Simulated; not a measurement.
# Si2Mo2PrB2, r2SCAN: a self-consistent calculation at fixed positions

Program: an electronic-structure code (development build), plane waves with its own PAW datasets. The cell is a crystal's, with a point defect. It was generated, and needn't be a real material.

## Input

Lengths are in Å, energies in eV and positions fractional. Keys for the starting density, mixing and convergence are left out.

```yaml
crystal:
  lattice:
    - [4.348544, 0.153176, -0.094627]
    - [0.153176, 4.318876, 0.028112]
    - [-0.12147, 0.036086, 5.558625]
  atoms:
    - { symbol: Si, position: [0.505582, 0.499438, 0.283604] }
    - { symbol: Si, position: [0.50077, 0.49371, 0.716901] }
    - { symbol: Mo, position: [0.001316, 0.520912, 0.997652], spin: 2.0 }
    - { symbol: Mo, position: [0.51058, 0.004769, 0.985892], spin: 2.0 }
    - { symbol: Pr, position: [0.998223, 0.017283, 0.515842], spin: 2.0 }
    - { symbol: B, position: [0.992436, 0.016075, 0.982911] }
    - { symbol: B, position: [0.515831, 0.270975, 0.512711] }
kpoints:
  mp_grid: { grid: [4, 4, 3], shift: [0.5, 0.0, 0.5] }
magnetization:
  spin_polarized: true
scf:
  occupations: { method: fermi_dirac, width: 0.0193 }
hamiltonian:
  pseudopotentials: { kind: paw }
  xc: r2scan
basis:
  ecutwfc: 500
```

## Result

- Free energy: -18470.4862 eV per cell, -2638.6409 eV per atom (its zero depends on the PAW datasets)
- Energy extrapolated to zero smearing: -18470.4822 eV per cell
- Valence electrons: 55
- k-points at the start of the run: 24
- Spin: collinear
- Total spin moment of the cell: about 1.7 μB

Electrons near each atom are the smooth valence density's integral over a sphere (radii in Å: Si 1.40, Mo 1.40, Pr 1.40, B 1.15). The spheres may overlap, only waves up to 11 Å⁻¹ are summed, and the values aren't ionic charges. The spin moments are the program's own, from other spheres that don't overlap.

| Atom | Electrons | Spin moment, μB |
|---|---|---|
| Si 1 | 4.15 | 0.00 |
| Si 2 | 4.44 | 0.00 |
| Mo 3 | 12.85 | -0.24 |
| Mo 4 | 12.78 | -0.05 |
| Pr 5 | 10.60 | 1.92 |
| B 6 | 3.17 | 0.01 |
| B 7 | 3.96 | -0.01 |

Long-wave Fourier components of the smooth valence density, as its integral over the cell times exp(-iG·r), in electrons:

| h k l | d, Å | Re | Im |
|---|---|---|---|
| 0 0 1 | 5.554 | 12.2 | 2.67 |
| 1 0 0 | 4.337 | 4.00 | 1.13 |
| 0 1 0 | 4.310 | 5.80 | -2.44 |
| 1 0 -1 | 3.494 | -2.39 | 0.26 |
| 0 1 1 | 3.431 | -3.77 | 4.91 |
| 0 1 -1 | 3.380 | -4.26 | 1.90 |
| 1 0 1 | 3.347 | -2.33 | 0.35 |
| 1 1 0 | 3.172 | -5.60 | 2.95 |
| 1 -1 0 | 2.954 | -6.07 | -1.45 |
| 1 1 -1 | 2.780 | -18.3 | 0.74 |
| 0 0 2 | 2.777 | 20.0 | 0.54 |
| 1 1 1 | 2.730 | -18.2 | 0.61 |
| 1 -1 -1 | 2.653 | -17.1 | 0.50 |
| 1 -1 1 | 2.565 | -16.2 | 0.28 |

This state isn't known to be the ground state. An open f shell has many self-consistent states, and a run often ends in a higher one.
